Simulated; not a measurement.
# Pb2Ti2O6, r2SCAN +U: a self-consistent calculation at fixed positions

Program: an electronic-structure code (development build), plane waves with its own PAW datasets. The cell matches entry 9011192 of the Crystallography Open Database, at 0.976 times its volume per atom.

## Input

Lengths are in Å, energies in eV and positions fractional. Keys for the starting density, mixing and convergence are left out.

```yaml
crystal:
  lattice:
    - [7.74816869, 0.0, 0.0]
    - [0.0, 3.87408434, 0.0]
    - [0.0, 0.0, 4.12309719]
  atoms:
    - { symbol: Pb, position: [0.0, 0.0, 0.0] }
    - { symbol: Pb, position: [0.5, 0.0, 0.0] }
    - { symbol: Ti, position: [0.25, 0.5, 0.539] }
    - { symbol: Ti, position: [0.75, 0.5, 0.539] }
    - { symbol: O, position: [0.25, 0.5, 0.114] }
    - { symbol: O, position: [0.75, 0.5, 0.114] }
    - { symbol: O, position: [0.25, 0.0, 0.617] }
    - { symbol: O, position: [0.75, 0.0, 0.617] }
    - { symbol: O, position: [0.0, 0.5, 0.617] }
    - { symbol: O, position: [0.5, 0.5, 0.617] }
kpoints:
  mp_grid: { grid: [3, 5, 5], shift: [0.5, 0.5, 0.5] }
magnetization:
  spin_polarized: true
scf:
  occupations: { method: cold, width: 0.105 }
hamiltonian:
  pseudopotentials: { kind: paw }
  xc: r2scan
  hubbard:
    projectors: all-electron-ortho-atomic
    sites: [{ species: Ti, l: d, u_eff: 1.26 }]
basis:
  ecutwfc: 500
```

## Result

- Free energy: -32269.5707 eV per cell, -3226.9571 eV per atom (its zero depends on the PAW datasets)
- Energy extrapolated to zero smearing: -32269.5707 eV per cell
- Valence electrons: 88
- k-points at the start of the run: 18
- Spin: collinear, with every site's spin moment under 0.01 μB

Electrons near each atom are the smooth valence density's integral over a sphere (radii in Å: Pb 1.40, Ti 1.40, O 0.95). The spheres may overlap, only waves up to 11 Å⁻¹ are summed, and the values aren't ionic charges.

| Atom | Electrons |
|---|---|
| Pb 1 | 11.85 |
| Pb 2 | 11.85 |
| Ti 3 | 12.10 |
| Ti 4 | 12.10 |
| O 5 | 5.76 |
| O 6 | 5.76 |
| O 7 | 5.77 |
| O 8 | 5.77 |
| O 9 | 5.77 |
| O 10 | 5.77 |

Long-wave Fourier components of the smooth valence density, as its integral over the cell times exp(-iG·r), in electrons:

| h k l | d, Å | Re | Im |
|---|---|---|---|
| 0 0 1 | 4.123 | -5.36 | 11.2 |
| 2 0 0 | 3.874 | -8.62 | 0.00 |
| 0 1 0 | 3.874 | -8.62 | 0.00 |
| 2 0 1 | 2.823 | 20.7 | 2.38 |
| 2 0 -1 | 2.823 | 20.7 | -2.38 |
| 0 1 1 | 2.823 | 20.7 | 2.38 |
| 0 1 -1 | 2.823 | 20.7 | -2.38 |
| 2 1 0 | 2.739 | 18.2 | 0.00 |
| 2 -1 0 | 2.739 | 18.2 | 0.00 |
| 2 1 1 | 2.282 | 16.0 | -11.8 |
| 2 1 -1 | 2.282 | 16.0 | 11.8 |
| 2 -1 1 | 2.282 | 16.0 | -11.8 |
| 2 -1 -1 | 2.282 | 16.0 | 11.8 |
| 0 0 2 | 2.062 | 19.9 | -23.8 |

This state isn't known to be the ground state.
